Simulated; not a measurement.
# SbCo2Li3O6, PBE +U: a self-consistent calculation at fixed positions

Program: an electronic-structure code (development build), plane waves with its own PAW datasets. The cell is a known structure type with other elements put in, at an estimated volume. It was generated, and needn't be a real material.

## Input

Lengths are in Å, energies in eV and positions fractional. Keys for the starting density, mixing and convergence are left out.

```yaml
crystal:
  lattice:
    - [2.5872323, 4.47668837, 0.0]
    - [2.5872323, -4.47668837, 0.0]
    - [1.73545418, 0.0, -4.84825964]
  atoms:
    - { symbol: Sb, position: [0.0, 0.0, 0.0], spin: 0.0 }
    - { symbol: Co, position: [0.3337, 0.6663, 0.0], spin: 3.0 }
    - { symbol: Co, position: [0.6663, 0.3337, 0.0], spin: 3.0 }
    - { symbol: Li, position: [0.164, 0.836, 0.5], spin: 0.0 }
    - { symbol: Li, position: [0.836, 0.164, 0.5], spin: 0.0 }
    - { symbol: Li, position: [0.5, 0.5, 0.5], spin: 0.0 }
    - { symbol: O, position: [0.7632, 0.7632, 0.771], spin: 0.0 }
    - { symbol: O, position: [0.2368, 0.2368, 0.229], spin: 0.0 }
    - { symbol: O, position: [0.4083, 0.0873, 0.7717], spin: 0.0 }
    - { symbol: O, position: [0.9127, 0.5917, 0.2283], spin: 0.0 }
    - { symbol: O, position: [0.5917, 0.9127, 0.2283], spin: 0.0 }
    - { symbol: O, position: [0.0873, 0.4083, 0.7717], spin: 0.0 }
  symmetry: { detect: false, time_reversal: true }
kpoints:
  mp_grid: { grid: [4, 4, 4], shift: [0.0, 0.0, 0.5] }
magnetization:
  spin_polarized: true
scf:
  occupations: { method: fermi_dirac, width: 0.022 }
  lower_state_search: "off"
hamiltonian:
  pseudopotentials: { kind: paw }
  xc: pbe
  hubbard: { projectors: atomic, sites: [{ species: Co, l: d, u_eff: 5.69 }] }
basis:
  ecutwfc: 420
```

## Result

- Free energy: -20754.6580 eV per cell, -1729.5548 eV per atom (its zero depends on the PAW datasets)
- Energy extrapolated to zero smearing: -20754.6580 eV per cell
- Valence electrons: 94
- k-points at the start of the run: 32
- Spin: collinear
- Total spin moment of the cell: about 6.0 μB

Electrons near each atom are the smooth valence density's integral over a sphere (radii in Å: Sb 1.40, Co 1.39, Li 1.40, O 0.95). The spheres may overlap, only waves up to 11 Å⁻¹ are summed, and the values aren't ionic charges. The spin moments are the program's own, from other spheres that don't overlap.

| Atom | Electrons | Spin moment, μB |
|---|---|---|
| Sb 1 | 14.00 | 0.00 |
| Co 2 | 16.73 | 2.56 |
| Co 3 | 16.73 | 2.56 |
| Li 4 | 3.16 | 0.01 |
| Li 5 | 3.16 | 0.01 |
| Li 6 | 3.21 | 0.01 |
| O 7 | 5.78 | 0.07 |
| O 8 | 5.78 | 0.07 |
| O 9 | 5.76 | 0.07 |
| O 10 | 5.76 | 0.07 |
| O 11 | 5.76 | 0.07 |
| O 12 | 5.76 | 0.07 |

Long-wave Fourier components of the smooth valence density, as its integral over the cell times exp(-iG·r), in electrons:

| h k l | d, Å | Re | Im |
|---|---|---|---|
| 0 0 1 | 4.848 | 38.5 | 0.00 |
| 1 -1 0 | 4.477 | -1.52 | 0.00 |
| 0 1 0 | 4.279 | -2.27 | 0.00 |
| 1 0 0 | 4.279 | -2.27 | 0.00 |
| 0 1 1 | 3.818 | -2.76 | 0.00 |
| 1 0 1 | 3.818 | -2.76 | 0.00 |
| 1 -1 1 | 3.289 | -3.56 | 0.00 |
| 1 -1 -1 | 3.289 | -3.56 | 0.00 |
| 0 1 -1 | 2.821 | -4.41 | 0.00 |
| 1 0 -1 | 2.821 | -4.41 | 0.00 |
| 1 1 1 | 2.548 | 21.1 | 0.00 |
| 1 -2 0 | 2.545 | 25.7 | 0.00 |
| 2 -1 0 | 2.545 | 25.7 | 0.00 |
| 0 1 2 | 2.442 | -4.37 | 0.00 |

This state isn't known to be the ground state.
